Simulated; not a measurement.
# Fe2Si4Er4, a composed functional: a self-consistent calculation at fixed positions

Program: an electronic-structure code (development build), plane waves with its own PAW datasets. The cell is strained, with displaced atoms. It was generated, and needn't be a real material.

## Input

Lengths are in Å, energies in eV and positions fractional. Keys for the starting density, mixing and convergence are left out.

```yaml
crystal:
  lattice:
    - [-0.014979, 4.139335, 0.039642]
    - [5.284022, -2.088577, -0.095605]
    - [-0.369333, 1.987949, -8.615868]
  atoms:
    - { symbol: Fe, position: [0.270417, 0.918119, 0.378862] }
    - { symbol: Fe, position: [0.635877, 0.049588, 0.643582] }
    - { symbol: Si, position: [0.359425, 0.290037, 0.558598] }
    - { symbol: Si, position: [0.637766, 0.748009, 0.440548] }
    - { symbol: Si, position: [0.482359, 0.845632, 0.876269] }
    - { symbol: Si, position: [0.517669, 0.12644, 0.139983] }
    - { symbol: Er, position: [0.004484, 0.675524, 0.656483] }
    - { symbol: Er, position: [0.004679, 0.33004, 0.326678] }
    - { symbol: Er, position: [0.211208, 0.283282, 0.885939] }
    - { symbol: Er, position: [0.795589, 0.721362, 0.116064] }
kpoints:
  mp_grid: { grid: [5, 4, 2], shift: [0.5, 0.5, 0.0] }
magnetization:
  spin_polarized: false
scf:
  occupations: { method: fermi_dirac }
  lower_state_search: "off"
hamiltonian:
  pseudopotentials: { kind: paw }
  xc: { exchange: { slater: 0.84, pbe: 0.16 }, correlation: lyp }
basis:
  ecutwfc: 420
```

## Result

- Free energy: -58513.2709 eV per cell, -5851.3271 eV per atom (its zero depends on the PAW datasets)
- Energy extrapolated to zero smearing: -58512.1430 eV per cell
- Valence electrons: 136
- k-points at the start of the run: 20
- Spin: not polarised

Electrons near each atom are the smooth valence density's integral over a sphere (radii in Å: Fe 1.40, Si 1.40, Er 1.40). The spheres may overlap, only waves up to 11 Å⁻¹ are summed, and the values aren't ionic charges.

| Atom | Electrons |
|---|---|
| Fe 1 | 16.02 |
| Fe 2 | 15.93 |
| Si 3 | 3.49 |
| Si 4 | 3.71 |
| Si 5 | 3.41 |
| Si 6 | 3.41 |
| Er 7 | 20.21 |
| Er 8 | 20.14 |
| Er 9 | 20.03 |
| Er 10 | 20.07 |

Long-wave Fourier components of the smooth valence density, as its integral over the cell times exp(-iG·r), in electrons:

| h k l | d, Å | Re | Im |
|---|---|---|---|
| 0 0 1 | 8.639 | -12.4 | -0.12 |
| 0 1 0 | 5.275 | 4.02 | 3.49 |
| 0 1 -1 | 4.558 | -13.8 | -5.78 |
| 0 1 1 | 4.448 | -7.83 | -1.62 |
| 0 0 2 | 4.319 | -12.1 | -1.44 |
| 1 -1 0 | 3.776 | -4.11 | -3.06 |
| 1 0 0 | 3.773 | 25.7 | -4.25 |
| 1 -1 1 | 3.764 | 39.9 | 1.47 |
| 1 0 1 | 3.729 | 1.80 | -3.28 |
| 0 1 -2 | 3.388 | -37.1 | 4.27 |
| 0 1 2 | 3.298 | 43.6 | 2.69 |
| 1 0 -1 | 3.238 | -8.87 | 9.56 |
| 1 -1 -1 | 3.220 | 34.0 | 6.88 |
| 1 -1 2 | 3.197 | -10.1 | -0.03 |

This state isn't known to be the ground state.
